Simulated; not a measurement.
# Lu2O8Cr2, PBE: a self-consistent calculation at fixed positions

Program: an electronic-structure code (development build), plane waves with its own PAW datasets. The cell is strained, with displaced atoms. It was generated, and needn't be a real material.

## Input

Lengths are in Å, energies in eV and positions fractional. Keys for the starting density, mixing and convergence are left out.

```yaml
crystal:
  lattice:
    - [-3.507982, 3.738559, 3.054948]
    - [3.634547, -3.820752, 3.29165]
    - [3.465231, 3.778001, -3.148143]
  atoms:
    - { symbol: Lu, position: [0.01034, 0.002636, 0.995443] }
    - { symbol: Lu, position: [0.770421, 0.281284, 0.532333] }
    - { symbol: O, position: [0.507871, 0.354395, 0.188894] }
    - { symbol: O, position: [0.082218, 0.393441, 0.31724] }
    - { symbol: O, position: [0.136699, 0.315879, 0.820289] }
    - { symbol: O, position: [0.079943, 0.75624, 0.666621] }
    - { symbol: O, position: [0.221127, 0.911973, 0.301117] }
    - { symbol: O, position: [0.655087, 0.488982, 0.793819] }
    - { symbol: O, position: [0.603198, 0.922966, 0.684353] }
    - { symbol: O, position: [0.666094, 0.855206, 0.160789] }
    - { symbol: Cr, position: [0.48893, 0.485033, 0.996665] }
    - { symbol: Cr, position: [0.230443, 0.741885, 0.476939] }
kpoints:
  mp_grid: { grid: [4, 4, 4], shift: [0.5, 0.5, 0.0] }
magnetization:
  spin_polarized: false
scf:
  occupations: { method: fermi_dirac }
  lower_state_search: "off"
hamiltonian:
  pseudopotentials: { kind: paw }
  xc: pbe
basis:
  ecutwfc: 420
```

## Result

- Free energy: -40769.3264 eV per cell, -3397.4439 eV per atom (its zero depends on the PAW datasets)
- Energy extrapolated to zero smearing: -40769.1631 eV per cell
- Valence electrons: 126
- k-points at the start of the run: 32
- Spin: not polarised

Electrons near each atom are the smooth valence density's integral over a sphere (radii in Å: Lu 1.40, O 0.95, Cr 1.40). The spheres may overlap, only waves up to 11 Å⁻¹ are summed, and the values aren't ionic charges.

| Atom | Electrons |
|---|---|
| Lu 1 | 22.76 |
| Lu 2 | 22.76 |
| O 3 | 5.74 |
| O 4 | 5.70 |
| O 5 | 5.70 |
| O 6 | 5.83 |
| O 7 | 5.66 |
| O 8 | 5.74 |
| O 9 | 5.58 |
| O 10 | 5.61 |
| Cr 11 | 15.90 |
| Cr 12 | 15.94 |

Long-wave Fourier components of the smooth valence density, as its integral over the cell times exp(-iG·r), in electrons:

| h k l | d, Å | Re | Im |
|---|---|---|---|
| 1 -1 0 | 5.187 | 1.56 | -2.66 |
| 0 0 1 | 5.131 | 0.44 | 3.55 |
| 0 1 -1 | 4.907 | 7.44 | 5.78 |
| 0 1 0 | 4.825 | 2.64 | -8.31 |
| 1 0 0 | 4.788 | 11.8 | 5.19 |
| 1 0 -1 | 4.637 | 10.0 | -9.35 |
| 1 -1 1 | 3.757 | 65.3 | 0.62 |
| 1 -1 -1 | 3.548 | 63.7 | 4.32 |
| 1 1 -1 | 3.171 | -1.48 | 1.44 |
| 1 -2 1 | 3.003 | 1.19 | 2.57 |
| 0 1 -2 | 2.935 | 5.75 | -1.73 |
| 1 -2 0 | 2.928 | 2.83 | 2.09 |
| 1 0 1 | 2.927 | -8.43 | -2.81 |
| 2 -1 0 | 2.904 | -3.75 | -3.76 |

This state isn't known to be the ground state.
